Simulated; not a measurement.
# Li4Ge2Zr, RPBE with spin-orbit coupling: a self-consistent calculation at fixed positions

Program: an electronic-structure code (development build), plane waves with its own PAW datasets. The cell is strained, with displaced atoms. It was generated, and needn't be a real material.

## Input

Lengths are in Å, energies in eV and positions fractional. Keys for the starting density, mixing and convergence are left out.

```yaml
crystal:
  lattice:
    - [4.842545, 0.031311, -0.175052]
    - [-2.394156, 4.070215, 0.247307]
    - [-2.636954, 1.583149, 6.373208]
  atoms:
    - { symbol: Li, position: [0.803352, 0.190592, 0.372309] }
    - { symbol: Li, position: [0.251715, 0.798894, 0.65433] }
    - { symbol: Li, position: [0.002793, 0.125197, 0.807099] }
    - { symbol: Li, position: [0.091406, 0.890617, 0.2584] }
    - { symbol: Ge, position: [0.632062, 0.367794, 0.905338] }
    - { symbol: Ge, position: [0.378499, 0.59691, 0.108724] }
    - { symbol: Zr, position: [0.524019, 0.500383, 0.502392] }
kpoints:
  mp_grid: { grid: [5, 5, 3], shift: [0.0, 0.5, 0.0] }
magnetization:
  noncollinear: true
  spin_orbit: true
scf:
  occupations: { method: fermi_dirac }
hamiltonian:
  pseudopotentials: { kind: paw_fr }
  xc: rpbe
basis:
  ecutwfc: 420
```

## Result

- Free energy: -13613.8455 eV per cell, -1944.8351 eV per atom (its zero depends on the PAW datasets)
- Energy extrapolated to zero smearing: -13613.7637 eV per cell
- Valence electrons: 52
- k-points at the start of the run: 38
- Spin: spinor wavefunctions, with every site's spin moment under 0.01 μB

Electrons near each atom are the smooth valence density's integral over a sphere (radii in Å: Li 1.40, Ge 1.40, Zr 1.40). The spheres may overlap, only waves up to 11 Å⁻¹ are summed, and the values aren't ionic charges.

| Atom | Electrons |
|---|---|
| Li 1 | 2.79 |
| Li 2 | 2.81 |
| Li 3 | 2.70 |
| Li 4 | 2.71 |
| Ge 5 | 12.84 |
| Ge 6 | 12.87 |
| Zr 7 | 10.18 |

Long-wave Fourier components of the smooth valence density, as its integral over the cell times exp(-iG·r), in electrons:

| h k l | d, Å | Re | Im |
|---|---|---|---|
| 0 0 1 | 6.206 | 7.72 | -0.63 |
| 1 -1 -1 | 4.118 | -15.4 | 2.06 |
| 1 0 0 | 4.067 | -18.8 | 0.32 |
| 0 1 0 | 3.919 | -19.6 | -1.94 |
| 1 0 -1 | 3.854 | 2.57 | -0.87 |
| 0 1 1 | 3.846 | 2.09 | -1.05 |
| 1 -1 0 | 3.638 | 6.80 | -1.01 |
| 1 -1 -2 | 3.256 | -11.2 | 0.03 |
| 0 0 2 | 3.103 | 7.44 | 0.92 |
| 1 0 1 | 3.078 | -11.4 | 0.12 |
| 0 1 -1 | 2.955 | -13.3 | -2.99 |
| 0 1 2 | 2.862 | 3.70 | 0.76 |
| 1 0 -2 | 2.816 | 3.98 | 0.78 |
| 1 -1 1 | 2.634 | 6.91 | -1.07 |

This state isn't known to be the ground state.
